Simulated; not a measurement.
# Sn4Cu4La2, a composed functional: a self-consistent calculation at fixed positions

Program: an electronic-structure code (development build), plane waves with its own PAW datasets. The cell matches entry 1524265 of the Crystallography Open Database, at 0.980 times its volume per atom.

## Input

Lengths are in Å, energies in eV and positions fractional. Keys for the starting density, mixing and convergence are left out.

```yaml
crystal:
  lattice:
    - [4.433839, 0.0, 0.0]
    - [0.0, 4.433839, 0.0]
    - [0.0, 0.0, 10.437996]
  atoms:
    - { symbol: Sn, position: [0.0, 0.5, 0.8785] }
    - { symbol: Sn, position: [0.5, 0.0, 0.1215] }
    - { symbol: Cu, position: [0.0, 0.5, 0.6303] }
    - { symbol: Cu, position: [0.5, 0.0, 0.3697] }
    - { symbol: La, position: [0.0, 0.5, 0.239] }
    - { symbol: La, position: [0.5, 0.0, 0.761] }
    - { symbol: Sn, position: [0.0, 0.0, 0.5] }
    - { symbol: Sn, position: [0.5, 0.5, 0.5] }
    - { symbol: Cu, position: [0.0, 0.0, 0.0] }
    - { symbol: Cu, position: [0.5, 0.5, 0.0] }
kpoints:
  mp_grid: { grid: [4, 4, 2], shift: [0.0, 0.0, 0.0] }
magnetization:
  spin_polarized: false
scf:
  occupations: { method: fermi_dirac }
  lower_state_search: "off"
hamiltonian:
  pseudopotentials: { kind: paw }
  xc: { exchange: r2scan, correlation: pbesol }
basis:
  ecutwfc: 500
```

## Result

- Free energy: -63289.3385 eV per cell, -6328.9338 eV per atom (its zero depends on the PAW datasets)
- Energy extrapolated to zero smearing: -63289.2895 eV per cell
- Valence electrons: 154
- k-points at the start of the run: 12
- Spin: not polarised

Electrons near each atom are the smooth valence density's integral over a sphere (radii in Å: Sn 1.40, Cu 1.40, La 1.40). The spheres may overlap, only waves up to 11 Å⁻¹ are summed, and the values aren't ionic charges.

| Atom | Electrons |
|---|---|
| Sn 1 | 12.57 |
| Sn 2 | 12.57 |
| Cu 3 | 18.78 |
| Cu 4 | 18.78 |
| La 5 | 8.18 |
| La 6 | 8.18 |
| Sn 7 | 12.46 |
| Sn 8 | 12.46 |
| Cu 9 | 18.77 |
| Cu 10 | 18.77 |

Long-wave Fourier components of the smooth valence density, as its integral over the cell times exp(-iG·r), in electrons:

| h k l | d, Å | Re | Im |
|---|---|---|---|
| 0 0 1 | 10.438 | 5.80 | 0.00 |
| 0 0 2 | 5.219 | 41.1 | 0.00 |
| 0 1 1 | 4.081 | 0.00 | -26.0 |
| 0 1 -1 | 4.081 | 0.00 | 26.0 |
| 1 0 1 | 4.081 | 0.00 | 26.0 |
| 1 0 -1 | 4.081 | 0.00 | -26.0 |
| 0 0 3 | 3.479 | 22.5 | 0.00 |
| 0 1 2 | 3.379 | 0.00 | 14.0 |
| 0 1 -2 | 3.379 | 0.00 | -14.0 |
| 1 0 2 | 3.379 | 0.00 | -14.0 |
| 1 0 -2 | 3.379 | 0.00 | 14.0 |
| 1 1 0 | 3.135 | -8.28 | 0.00 |
| 1 -1 0 | 3.135 | -8.28 | 0.00 |
| 1 1 1 | 3.003 | 20.4 | 0.00 |

This state isn't known to be the ground state.
